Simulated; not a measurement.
# CBr4, r2SCAN: a self-consistent calculation at fixed positions

Program: an electronic-structure code (development build), plane waves with its own PAW datasets. The system is an isolated atom, molecule or cluster in a periodic box.

## Input

Lengths are in Å, energies in eV and positions fractional. Keys for the starting density, mixing and convergence are left out.

```yaml
crystal:
  lattice:
    - [11.069719, 0.0, 0.0]
    - [0.0, 11.109196, 0.0]
    - [0.0, 0.0, 10.935348]
  atoms:
    - { symbol: C, position: [0.505499238, 0.481446484, 0.466598703] }
    - { symbol: Br, position: [0.36604963, 0.4180897, 0.370547589] }
    - { symbol: Br, position: [0.477214657, 0.506829347, 0.629452411] }
    - { symbol: Br, position: [0.561314822, 0.635251134, 0.381071799] }
    - { symbol: Br, position: [0.63395037, 0.364748866, 0.451082528] }
kpoints:
  mp_grid: { grid: [1, 1, 1], shift: [0.0, 0.0, 0.0] }
magnetization:
  spin_polarized: false
scf:
  occupations: { method: fermi_dirac }
  lower_state_search: "off"
hamiltonian:
  pseudopotentials: { kind: paw }
  xc: r2scan
basis:
  ecutwfc: 500
```

## Result

- Free energy: -11421.6425 eV per cell, -2284.3285 eV per atom (its zero depends on the PAW datasets)
- Energy extrapolated to zero smearing: -11421.6425 eV per cell
- Valence electrons: 32
- k-points at the start of the run: 1
- Spin: not polarised

Electrons near each atom are the smooth valence density's integral over a sphere (radii in Å: C 1.06, Br 1.40). The spheres may overlap, only waves up to 11 Å⁻¹ are summed, and the values aren't ionic charges.

| Atom | Electrons |
|---|---|
| C 1 | 3.84 |
| Br 2 | 6.12 |
| Br 3 | 6.30 |
| Br 4 | 6.08 |
| Br 5 | 6.19 |

Long-wave Fourier components of the smooth valence density, as its integral over the cell times exp(-iG·r), in electrons:

| h k l | d, Å | Re | Im |
|---|---|---|---|
| 0 1 0 | 11.109 | -24.6 | -3.35 |
| 1 0 0 | 11.070 | -25.0 | 1.66 |
| 0 0 1 | 10.935 | -23.7 | -7.24 |
| 1 1 0 | 7.841 | 19.1 | 1.14 |
| 1 -1 0 | 7.841 | 20.0 | -0.88 |
| 0 1 1 | 7.793 | 17.5 | 7.48 |
| 0 1 -1 | 7.793 | 18.9 | -0.96 |
| 1 0 1 | 7.779 | 18.8 | 2.09 |
| 1 0 -1 | 7.779 | 18.2 | -6.85 |
| 1 1 1 | 6.372 | -14.8 | -1.19 |
| 1 1 -1 | 6.372 | -14.9 | 0.02 |
| 1 -1 1 | 6.372 | -13.5 | -1.81 |
| 1 -1 -1 | 6.372 | -14.4 | 5.92 |
| 0 2 0 | 5.555 | 9.85 | 4.82 |

This state isn't known to be the ground state.
